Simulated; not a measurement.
# Gd2O6H6, r2SCAN: a self-consistent calculation at fixed positions

Program: an electronic-structure code (development build), plane waves with its own PAW datasets. The cell matches entry 7117021 of the Crystallography Open Database, at 0.982 times its volume per atom.

## Input

Lengths are in Å, energies in eV and positions fractional. Keys for the starting density, mixing and convergence are left out.

```yaml
crystal:
  lattice:
    - [6.26222436, 0.0, 0.0]
    - [-3.13111218, 5.42324158, 0.0]
    - [0.0, 0.0, 3.58447802]
  atoms:
    - { symbol: Gd, position: [0.6667, 0.3333, 0.25], spin: 7.0 }
    - { symbol: Gd, position: [0.3334, 0.6667, 0.75], spin: 7.0 }
    - { symbol: O, position: [0.6033, 0.687, 0.25] }
    - { symbol: O, position: [0.9163, 0.6033, 0.75] }
    - { symbol: O, position: [0.313, 0.9163, 0.25] }
    - { symbol: O, position: [0.3967, 0.313, 0.75] }
    - { symbol: O, position: [0.0837, 0.3967, 0.25] }
    - { symbol: O, position: [0.687, 0.0837, 0.75] }
    - { symbol: H, position: [0.7381, 0.8216, 0.25] }
    - { symbol: H, position: [0.9165, 0.7381, 0.75] }
    - { symbol: H, position: [0.1784, 0.9165, 0.25] }
    - { symbol: H, position: [0.2619, 0.1784, 0.75] }
    - { symbol: H, position: [0.0835, 0.2619, 0.25] }
    - { symbol: H, position: [0.8216, 0.0835, 0.75] }
kpoints:
  mp_grid: { grid: [4, 4, 5], shift: [0.0, 0.0, 0.0] }
magnetization:
  spin_polarized: true
scf:
  occupations: { method: cold, width: 0.0507 }
hamiltonian:
  pseudopotentials: { kind: paw }
  xc: r2scan
basis:
  ecutwfc: 500
```

## Result

- Free energy: -22209.8674 eV per cell, -1586.4191 eV per atom (its zero depends on the PAW datasets)
- Energy extrapolated to zero smearing: -22209.8674 eV per cell
- Valence electrons: 78
- k-points at the start of the run: 30
- Spin: collinear
- Total spin moment of the cell: about 14.0 μB

Electrons near each atom are the smooth valence density's integral over a sphere (radii in Å: Gd 1.40, O 0.95, H 0.66). The spheres may overlap, only waves up to 11 Å⁻¹ are summed, and the values aren't ionic charges. The spin moments are the program's own, from other spheres that don't overlap.

| Atom | Electrons | Spin moment, μB |
|---|---|---|
| Gd 1 | 15.67 | 6.91 |
| Gd 2 | 15.67 | 6.91 |
| O 3 | 6.04 | -0.01 |
| O 4 | 6.04 | -0.01 |
| O 5 | 6.04 | -0.01 |
| O 6 | 6.04 | -0.01 |
| O 7 | 6.04 | -0.01 |
| O 8 | 6.04 | -0.01 |
| H 9 | 1.46 | 0.00 |
| H 10 | 1.46 | 0.00 |
| H 11 | 1.46 | 0.00 |
| H 12 | 1.46 | 0.00 |
| H 13 | 1.46 | 0.00 |
| H 14 | 1.46 | 0.00 |

Long-wave Fourier components of the smooth valence density, as its integral over the cell times exp(-iG·r), in electrons:

| h k l | d, Å | Re | Im |
|---|---|---|---|
| 1 0 0 | 5.423 | -16.5 | 0.00 |
| 1 -1 0 | 5.423 | -16.5 | 0.00 |
| 0 1 0 | 5.423 | -16.5 | 0.00 |
| 2 -1 0 | 3.131 | 10.2 | -0.01 |
| 1 1 0 | 3.131 | 10.2 | -0.01 |
| 1 -2 0 | 3.131 | 10.2 | -0.01 |
| 1 0 1 | 2.990 | 10.1 | -0.01 |
| 1 0 -1 | 2.990 | -10.1 | 0.01 |
| 1 -1 1 | 2.990 | -10.1 | 0.01 |
| 1 -1 -1 | 2.990 | 10.1 | -0.01 |
| 0 1 1 | 2.990 | -10.1 | 0.00 |
| 0 1 -1 | 2.990 | 10.1 | 0.00 |
| 2 0 0 | 2.712 | -10.2 | 0.01 |
| 2 -2 0 | 2.712 | -10.2 | 0.01 |

This state isn't known to be the ground state.
